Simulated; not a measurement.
# Pd2Si2Er, PBE: a self-consistent calculation at fixed positions

Program: an electronic-structure code (development build), plane waves with its own PAW datasets. The cell is a crystal's, with a point defect. It was generated, and needn't be a real material.

## Input

Lengths are in Å, energies in eV and positions fractional. Keys for the starting density, mixing and convergence are left out.

```yaml
crystal:
  lattice:
    - [0.002322, 4.084646, 0.012918]
    - [4.088303, 0.002322, -0.016761]
    - [2.065168, 2.028182, -4.856903]
  atoms:
    - { symbol: Pd, position: [0.738511, 0.230734, 0.530957] }
    - { symbol: Si, position: [0.263015, 0.732203, 0.491459] }
    - { symbol: Si, position: [0.397208, 0.377437, 0.256347] }
    - { symbol: Pd, position: [0.635563, 0.622349, 0.73136] }
    - { symbol: Er, position: [0.006, 0.012162, 0.984565] }
kpoints:
  mp_grid: { grid: [5, 5, 4], shift: [0.0, 0.0, 0.5] }
magnetization:
  spin_polarized: false
scf:
  occupations: { method: cold, width: 0.127 }
  lower_state_search: "off"
hamiltonian:
  pseudopotentials: { kind: paw }
  xc: pbe
basis:
  ecutwfc: 420
```

## Result

- Free energy: -27304.0203 eV per cell, -5460.8041 eV per atom (its zero depends on the PAW datasets)
- Energy extrapolated to zero smearing: -27304.0310 eV per cell
- Valence electrons: 66
- k-points at the start of the run: 50
- Spin: not polarised

Electrons near each atom are the smooth valence density's integral over a sphere (radii in Å: Pd 1.40, Si 1.40, Er 1.40). The spheres may overlap, only waves up to 11 Å⁻¹ are summed, and the values aren't ionic charges.

| Atom | Electrons |
|---|---|
| Pd 1 | 17.97 |
| Si 2 | 3.85 |
| Si 3 | 3.74 |
| Pd 4 | 18.06 |
| Er 5 | 20.04 |

Long-wave Fourier components of the smooth valence density, as the integral over the cell of the density times exp(-iG·r), in electrons:

| h k l | d, Å | Re | Im |
|---|---|---|---|
| 0 0 1 | 4.855 | -0.91 | 17.1 |
| 0 1 1 | 3.779 | 8.44 | 2.65 |
| 1 0 0 | 3.773 | 5.03 | 20.2 |
| 0 1 0 | 3.757 | 6.88 | -4.75 |
| 1 0 1 | 3.756 | 4.82 | -19.2 |
| 1 1 1 | 2.891 | 14.1 | 0.23 |
| 1 -1 0 | 2.888 | 14.1 | 0.25 |
| 0 1 2 | 2.548 | 19.2 | -12.4 |
| 1 0 -1 | 2.545 | 24.1 | -5.61 |
| 1 0 2 | 2.529 | 24.4 | 5.46 |
| 0 1 -1 | 2.527 | 17.7 | 12.6 |
| 1 -1 -1 | 2.493 | 21.0 | -8.55 |
| 1 1 2 | 2.486 | 20.8 | 8.32 |
| 1 1 0 | 2.483 | 22.3 | -8.79 |

This state isn't known to be the ground state. Spin polarisation was switched off, and a magnetic state may lie much lower.
